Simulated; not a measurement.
# S, PBE: a self-consistent calculation at fixed positions

Program: an electronic-structure code (development build), plane waves with its own PAW datasets. The system is an isolated atom, molecule or cluster in a periodic box.

## Input

Lengths are in Å, energies in eV and positions fractional. Keys for the starting density, mixing and convergence are left out.

```yaml
crystal:
  lattice:
    - [8.085007, 0.0, 0.0]
    - [0.0, 8.75478, 0.0]
    - [0.0, 0.0, 6.235334]
  atoms:
    - { symbol: S, position: [0.272534, 0.432289, 0.28518] }
kpoints:
  mp_grid: { grid: [1, 1, 1], shift: [0.0, 0.0, 0.0] }
magnetization:
  spin_polarized: false
scf:
  occupations: { method: fermi_dirac }
  lower_state_search: "off"
hamiltonian:
  pseudopotentials: { kind: paw }
  xc: pbe
basis:
  ecutwfc: 420
```

## Result

- Free energy: -898.3260 eV per cell, -898.3260 eV per atom (its zero depends on the PAW datasets)
- Energy extrapolated to zero smearing: -898.1351 eV per cell
- Valence electrons: 6
- k-points at the start of the run: 1
- Spin: not polarised

Electrons near each atom are the smooth valence density's integral over a sphere (radii in Å: S 1.32). The spheres may overlap, only waves up to 11 Å⁻¹ are summed, and the values aren't ionic charges.

| Atom | Electrons |
|---|---|
| S 1 | 4.70 |

Long-wave Fourier components of the smooth valence density, as its integral over the cell times exp(-iG·r), in electrons:

| h k l | d, Å | Re | Im |
|---|---|---|---|
| 0 1 0 | 8.755 | -4.90 | -2.22 |
| 1 0 0 | 8.085 | -0.75 | -5.23 |
| 0 0 1 | 6.235 | -1.07 | -4.75 |
| 1 1 0 | 5.940 | -1.33 | 4.56 |
| 1 -1 0 | 5.940 | 2.55 | 4.00 |
| 0 1 1 | 5.079 | -0.89 | 4.29 |
| 0 1 -1 | 5.079 | 2.64 | -3.49 |
| 1 0 1 | 4.938 | -4.02 | 1.52 |
| 1 0 -1 | 4.938 | 4.29 | 0.34 |
| 0 2 0 | 4.377 | 2.58 | 2.95 |
| 1 1 1 | 4.301 | 3.87 | 0.24 |
| 1 1 -1 | 4.301 | -3.39 | -1.87 |
| 1 -1 1 | 4.301 | 2.73 | -2.75 |
| 1 -1 -1 | 4.301 | -3.65 | 1.31 |

This state isn't known to be the ground state.
